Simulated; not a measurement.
# Ag6Sn2, a composed functional: a self-consistent calculation at fixed positions

Program: an electronic-structure code (development build), plane waves with its own PAW datasets. The cell is disordered. It was generated, and needn't be a real material.

## Input

Lengths are in Å, energies in eV and positions fractional. Keys for the starting density, mixing and convergence are left out.

```yaml
crystal:
  lattice:
    - [5.125891, -0.450992, -0.235439]
    - [0.822186, 4.831591, -0.11152]
    - [0.975316, -0.2584, 6.082115]
  atoms:
    - { symbol: Ag, position: [0.459336, 0.305063, 0.187359] }
    - { symbol: Ag, position: [0.025428, 0.949019, 0.744432] }
    - { symbol: Ag, position: [0.807695, 0.335788, 0.489157] }
    - { symbol: Ag, position: [0.280164, 0.423098, 0.630573] }
    - { symbol: Ag, position: [0.571005, 0.859209, 0.549426] }
    - { symbol: Ag, position: [0.462833, 0.795452, 0.989034] }
    - { symbol: Sn, position: [0.996189, 0.402568, 0.025549] }
    - { symbol: Sn, position: [0.897115, 0.918489, 0.181938] }
kpoints:
  mp_grid: { grid: [4, 4, 3], shift: [0.5, 0.5, 0.5] }
magnetization:
  spin_polarized: false
scf:
  occupations: { method: methfessel_paxton, width: 0.0327 }
  lower_state_search: "off"
hamiltonian:
  pseudopotentials: { kind: paw }
  xc:
    exchange: { pbe: { weight: 1.0, kappa: 0.495, mu: 0.2771 } }
    correlation: { pbe: { weight: 1.0, beta: 0.0878 } }
basis:
  ecutwfc: 420
```

## Result

- Free energy: -57779.0160 eV per cell, -7222.3770 eV per atom (its zero depends on the PAW datasets)
- Energy extrapolated to zero smearing: -57779.0161 eV per cell
- Valence electrons: 142
- k-points at the start of the run: 24
- Spin: not polarised

Electrons near each atom are the smooth valence density's integral over a sphere (radii in Å: Ag 1.40, Sn 1.40). The spheres may overlap, only waves up to 11 Å⁻¹ are summed, and the values aren't ionic charges.

| Atom | Electrons |
|---|---|
| Ag 1 | 18.17 |
| Ag 2 | 18.17 |
| Ag 3 | 18.21 |
| Ag 4 | 18.16 |
| Ag 5 | 18.16 |
| Ag 6 | 18.11 |
| Sn 7 | 12.49 |
| Sn 8 | 12.53 |

Long-wave Fourier components of the smooth valence density, as its integral over the cell times exp(-iG·r), in electrons:

| h k l | d, Å | Re | Im |
|---|---|---|---|
| 0 0 1 | 6.117 | -5.15 | 6.19 |
| 1 0 0 | 5.097 | -7.28 | 2.83 |
| 0 1 0 | 4.880 | 2.62 | -4.39 |
| 1 0 1 | 4.168 | 16.8 | -0.52 |
| 0 1 -1 | 3.906 | 19.1 | 5.27 |
| 0 1 1 | 3.730 | -9.12 | 17.3 |
| 1 0 -1 | 3.704 | -11.8 | -22.9 |
| 1 1 0 | 3.688 | 2.63 | 1.71 |
| 1 -1 0 | 3.382 | 6.31 | 22.0 |
| 1 1 1 | 3.232 | 8.83 | -0.07 |
| 1 -1 1 | 3.111 | -11.6 | -0.57 |
| 1 1 -1 | 3.090 | -9.05 | -5.60 |
| 0 0 2 | 3.058 | 15.5 | -35.5 |
| 1 -1 -1 | 2.829 | 15.9 | -7.49 |

This state isn't known to be the ground state.
